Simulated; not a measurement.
# EuCo2Al9, PBE: a self-consistent calculation at fixed positions

Program: an electronic-structure code (development build), plane waves with its own PAW datasets. The cell is strained, with displaced atoms. It was generated, and needn't be a real material.

## Input

Lengths are in Å, energies in eV and positions fractional. Keys for the starting density, mixing and convergence are left out.

```yaml
crystal:
  lattice:
    - [7.974723, 0.036158, -0.040723]
    - [-3.956048, 6.80345, 0.048765]
    - [-0.020183, 0.016255, 3.95019]
  atoms:
    - { symbol: Eu, position: [0.013313, 0.034197, 0.019269] }
    - { symbol: Co, position: [0.315993, 0.618825, 0.954277] }
    - { symbol: Co, position: [0.641617, 0.320389, 0.986867] }
    - { symbol: Al, position: [0.52532, 0.020638, 0.978605] }
    - { symbol: Al, position: [0.486008, 0.481727, 0.99575] }
    - { symbol: Al, position: [0.007148, 0.475799, 0.064503] }
    - { symbol: Al, position: [0.211663, 0.410898, 0.488016] }
    - { symbol: Al, position: [0.796111, 0.219371, 0.530783] }
    - { symbol: Al, position: [0.578265, 0.799271, 0.527312] }
    - { symbol: Al, position: [0.791219, 0.580185, 0.459409] }
    - { symbol: Al, position: [0.214815, 0.750642, 0.512784] }
    - { symbol: Al, position: [0.418324, 0.210587, 0.528605] }
kpoints:
  mp_grid: { grid: [3, 3, 5], shift: [0.0, 0.0, 0.0] }
magnetization:
  spin_polarized: false
scf:
  occupations: { method: fermi_dirac }
  lower_state_search: "off"
hamiltonian:
  pseudopotentials: { kind: paw }
  xc: pbe
basis:
  ecutwfc: 420
```

## Result

- Free energy: -23852.2706 eV per cell, -1987.6892 eV per atom (its zero depends on the PAW datasets)
- Energy extrapolated to zero smearing: -23851.7962 eV per cell
- Valence electrons: 78
- k-points at the start of the run: 23
- Spin: not polarised

Electrons near each atom are the smooth valence density's integral over a sphere (radii in Å: Eu 1.40, Co 1.39, Al 1.40). The spheres may overlap, only waves up to 11 Å⁻¹ are summed, and the values aren't ionic charges.

| Atom | Electrons |
|---|---|
| Eu 1 | 14.69 |
| Co 2 | 17.31 |
| Co 3 | 17.28 |
| Al 4 | 2.49 |
| Al 5 | 2.67 |
| Al 6 | 2.47 |
| Al 7 | 2.40 |
| Al 8 | 2.20 |
| Al 9 | 2.07 |
| Al 10 | 2.02 |
| Al 11 | 2.15 |
| Al 12 | 2.20 |

Long-wave Fourier components of the smooth valence density, as its integral over the cell times exp(-iG·r), in electrons:

| h k l | d, Å | Re | Im |
|---|---|---|---|
| 1 0 0 | 6.912 | -5.63 | -3.53 |
| 1 -1 0 | 6.857 | -1.54 | 3.64 |
| 0 1 0 | 6.821 | -8.53 | -7.79 |
| 2 -1 0 | 3.987 | 38.3 | 2.76 |
| 1 1 0 | 3.966 | 36.1 | 6.27 |
| 0 0 1 | 3.950 | 36.0 | 3.90 |
| 1 -2 0 | 3.935 | 36.3 | -2.67 |
| 2 0 0 | 3.456 | -0.89 | -5.21 |
| 1 -1 -1 | 3.442 | 3.03 | 4.44 |
| 1 0 -1 | 3.436 | -6.09 | 2.18 |
| 0 1 1 | 3.431 | -6.73 | -9.74 |
| 2 -2 0 | 3.429 | -8.03 | 4.27 |
| 1 0 1 | 3.423 | -0.94 | -6.53 |
| 0 2 0 | 3.411 | 2.41 | -7.50 |

This state isn't known to be the ground state.
